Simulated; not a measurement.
# KYbSe2, a composed functional: a self-consistent calculation at fixed positions

Program: an electronic-structure code (development build), plane waves with its own PAW datasets. The cell is strained, with displaced atoms. It was generated, and needn't be a real material.

## Input

Lengths are in Å, energies in eV and positions fractional. Keys for the starting density, mixing and convergence are left out.

```yaml
crystal:
  lattice:
    - [2.145363, 3.618742, 0.115239]
    - [-1.942771, 3.501775, 0.019691]
    - [-1.834461, 1.271633, 7.329037]
  atoms:
    - { symbol: K, position: [0.485025, 0.077606, 0.468899] }
    - { symbol: Yb, position: [0.971194, 0.997375, 0.99218] }
    - { symbol: Se, position: [0.283603, 0.492881, 0.755488] }
    - { symbol: Se, position: [0.80649, 0.537481, 0.219087] }
kpoints:
  mp_grid: { grid: [5, 5, 3], shift: [0.5, 0.0, 0.0] }
magnetization:
  spin_polarized: false
scf:
  occupations: { method: fermi_dirac }
  lower_state_search: "off"
hamiltonian:
  pseudopotentials: { kind: paw }
  xc: { exchange: { slater: 0.38, pbe: 0.62 }, correlation: lda }
basis:
  ecutwfc: 420
```

## Result

- Free energy: -26217.2411 eV per cell, -6554.3103 eV per atom (its zero depends on the PAW datasets)
- Energy extrapolated to zero smearing: -26217.1379 eV per cell
- Valence electrons: 65
- k-points at the start of the run: 38
- Spin: not polarised

Electrons near each atom are the smooth valence density's integral over a sphere (radii in Å: K 1.40, Yb 1.40, Se 1.40). The spheres may overlap, only waves up to 11 Å⁻¹ are summed, and the values aren't ionic charges.

| Atom | Electrons |
|---|---|
| K 1 | 7.94 |
| Yb 2 | 22.04 |
| Se 3 | 15.06 |
| Se 4 | 15.20 |

Long-wave Fourier components of the smooth valence density, as the integral over the cell of the density times exp(-iG·r), in electrons:

| h k l | d, Å | Re | Im |
|---|---|---|---|
| 0 0 1 | 7.345 | 17.7 | -0.18 |
| 0 0 2 | 3.672 | -0.15 | 0.21 |
| 1 0 0 | 3.613 | 13.6 | 2.25 |
| 1 1 0 | 3.489 | 7.37 | 7.56 |
| 1 1 1 | 3.419 | -0.01 | 10.2 |
| 0 1 1 | 3.404 | 12.7 | 2.79 |
| 1 0 -1 | 3.386 | 1.25 | 10.0 |
| 0 1 0 | 3.318 | -0.81 | -0.09 |
| 1 0 1 | 3.115 | 43.4 | 0.77 |
| 1 1 -1 | 2.938 | 38.5 | -9.44 |
| 0 1 2 | 2.901 | 42.1 | 2.73 |
| 1 1 2 | 2.817 | 9.97 | 4.77 |
| 0 1 -1 | 2.748 | 6.77 | 3.33 |
| 1 0 -2 | 2.722 | 5.46 | 5.25 |

This state isn't known to be the ground state.
